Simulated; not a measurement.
# Cd2TlS2Br2, r2SCAN: a self-consistent calculation at fixed positions

Program: an electronic-structure code (development build), plane waves with its own PAW datasets. The cell is a stack of two films. It was generated, and needn't be a real material.

## Input

Lengths are in Å, energies in eV and positions fractional. Keys for the starting density, mixing and convergence are left out.

```yaml
crystal:
  lattice:
    - [3.894601, 0.027147, 0.015296]
    - [1.923789, -3.136593, -0.102469]
    - [0.056292, 0.467955, 14.070948]
  atoms:
    - { symbol: Cd, position: [0.413152, 0.103389, 0.390238] }
    - { symbol: Tl, position: [0.459644, 0.06315, 0.170287] }
    - { symbol: S, position: [0.669509, 0.378113, 0.062711] }
    - { symbol: S, position: [0.072275, 0.764704, 0.277127] }
    - { symbol: Cd, position: [0.854766, 0.674403, 0.905604] }
    - { symbol: Br, position: [0.214706, 0.043048, 0.772005] }
    - { symbol: Br, position: [0.867844, 0.562663, 0.548202] }
kpoints:
  mp_grid: { grid: [5, 6, 2], shift: [0.0, 0.0, 0.5] }
magnetization:
  spin_polarized: false
scf:
  occupations: { method: fermi_dirac }
  lower_state_search: "off"
hamiltonian:
  pseudopotentials: { kind: paw }
  xc: r2scan
basis:
  ecutwfc: 500
```

## Result

- Free energy: -35394.5412 eV per cell, -5056.3630 eV per atom (its zero depends on the PAW datasets)
- Energy extrapolated to zero smearing: -35394.5189 eV per cell
- Valence electrons: 79
- k-points at the start of the run: 30
- Spin: not polarised

Electrons near each atom are the smooth valence density's integral over a sphere (radii in Å: Cd 1.40, Tl 1.40, S 1.32, Br 1.40). The spheres may overlap, only waves up to 11 Å⁻¹ are summed, and the values aren't ionic charges.

| Atom | Electrons |
|---|---|
| Cd 1 | 18.56 |
| Tl 2 | 11.50 |
| S 3 | 5.41 |
| S 4 | 5.44 |
| Cd 5 | 18.52 |
| Br 6 | 6.04 |
| Br 7 | 6.01 |

Long-wave Fourier components of the smooth valence density, as its integral over the cell times exp(-iG·r), in electrons:

| h k l | d, Å | Re | Im |
|---|---|---|---|
| 0 0 1 | 14.046 | 5.96 | -11.7 |
| 0 0 2 | 7.023 | 2.30 | 21.5 |
| 0 0 3 | 4.682 | -6.45 | 1.48 |
| 0 0 4 | 3.511 | -20.5 | 11.9 |
| 1 0 0 | 3.332 | -6.48 | 2.50 |
| 1 1 0 | 3.290 | -34.3 | 2.12 |
| 1 0 1 | 3.273 | -1.29 | 32.1 |
| 1 1 -1 | 3.225 | -5.22 | -2.96 |
| 1 0 -1 | 3.212 | 19.5 | -4.20 |
| 1 1 1 | 3.183 | 6.88 | 5.07 |
| 0 1 0 | 3.144 | 9.71 | 2.35 |
| 0 1 -1 | 3.114 | 2.80 | 25.4 |
| 1 0 2 | 3.061 | 2.01 | 13.9 |
| 0 1 1 | 3.025 | -21.1 | -1.85 |

This state isn't known to be the ground state.
